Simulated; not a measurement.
# Hg8I4O4, a composed functional: a self-consistent calculation at fixed positions

Program: an electronic-structure code (development build), plane waves with its own PAW datasets. The cell is a known structure type with other elements put in, at an estimated volume, with no exact symmetry. It was generated, and needn't be a real material.

## Input

Lengths are in Å, energies in eV and positions fractional. Keys for the starting density, mixing and convergence are left out.

```yaml
crystal:
  lattice:
    - [0.1023967, 6.87603262, -0.10278157]
    - [8.58527657, -3.30891616, -0.17377506]
    - [1.49120726, 0.1164217, -6.53433938]
  atoms:
    - { symbol: Hg, position: [0.75387, 0.852833, 0.793294] }
    - { symbol: Hg, position: [0.92798, 0.137262, 0.728197] }
    - { symbol: Hg, position: [0.243951, 0.148148, 0.226064] }
    - { symbol: Hg, position: [0.101751, 0.870849, 0.249338] }
    - { symbol: Hg, position: [0.339888, 0.49295, 0.773659] }
    - { symbol: Hg, position: [0.868646, 0.506649, 0.698461] }
    - { symbol: Hg, position: [0.66534, 0.498864, 0.212746] }
    - { symbol: Hg, position: [0.148495, 0.477704, 0.301345] }
    - { symbol: I, position: [0.461218, 0.240291, 0.67956] }
    - { symbol: I, position: [0.228424, 0.753166, 0.810347] }
    - { symbol: I, position: [0.517577, 0.740006, 0.327599] }
    - { symbol: I, position: [0.788404, 0.243606, 0.178167] }
    - { symbol: O, position: [0.644338, 0.593463, 0.860301] }
    - { symbol: O, position: [0.045668, 0.407255, 0.627945] }
    - { symbol: O, position: [0.334446, 0.399659, 0.151034] }
    - { symbol: O, position: [0.943034, 0.591971, 0.347406] }
kpoints:
  mp_grid: { grid: [3, 2, 3], shift: [0.0, 0.5, 0.0] }
magnetization:
  spin_polarized: false
scf:
  occupations: { method: fermi_dirac }
  lower_state_search: "off"
hamiltonian:
  pseudopotentials: { kind: paw }
  xc: { exchange: b88, correlation: lda }
basis:
  ecutwfc: 420
```

## Result

- Free energy: -144278.3018 eV per cell, -9017.3939 eV per atom (its zero depends on the PAW datasets)
- Energy extrapolated to zero smearing: -144278.3011 eV per cell
- Valence electrons: 252
- k-points at the start of the run: 9
- Spin: not polarised

Electrons near each atom are the smooth valence density's integral over a sphere (radii in Å: Hg 1.40, I 1.40, O 0.95). The spheres may overlap, only waves up to 11 Å⁻¹ are summed, and the values aren't ionic charges.

| Atom | Electrons |
|---|---|
| Hg 1 | 18.67 |
| Hg 2 | 18.65 |
| Hg 3 | 18.75 |
| Hg 4 | 18.65 |
| Hg 5 | 18.63 |
| Hg 6 | 18.91 |
| Hg 7 | 18.65 |
| Hg 8 | 18.89 |
| I 9 | 15.17 |
| I 10 | 15.18 |
| I 11 | 15.19 |
| I 12 | 15.19 |
| O 13 | 5.61 |
| O 14 | 5.78 |
| O 15 | 5.68 |
| O 16 | 5.66 |

Long-wave Fourier components of the smooth valence density, as the integral over the cell of the density times exp(-iG·r), in electrons:

| h k l | d, Å | Re | Im |
|---|---|---|---|
| 0 1 0 | 8.368 | -45.3 | -3.67 |
| 0 0 1 | 6.491 | -1.04 | -0.46 |
| 1 0 0 | 6.407 | 16.0 | -6.02 |
| 1 -1 0 | 6.308 | 14.4 | 3.17 |
| 0 1 1 | 5.881 | 3.16 | 3.35 |
| 1 0 1 | 4.864 | -28.5 | 3.90 |
| 1 -1 -1 | 4.683 | 37.3 | -2.55 |
| 0 1 -1 | 4.607 | 11.8 | 2.01 |
| 1 -1 1 | 4.380 | -13.7 | -2.91 |
| 1 1 0 | 4.379 | 10.1 | -5.50 |
| 1 0 -1 | 4.306 | 12.7 | 3.81 |
| 1 -2 0 | 4.285 | 18.5 | -1.13 |
| 0 2 0 | 4.184 | 6.31 | 1.23 |
| 1 1 1 | 4.051 | -9.71 | -1.04 |

This state isn't known to be the ground state.
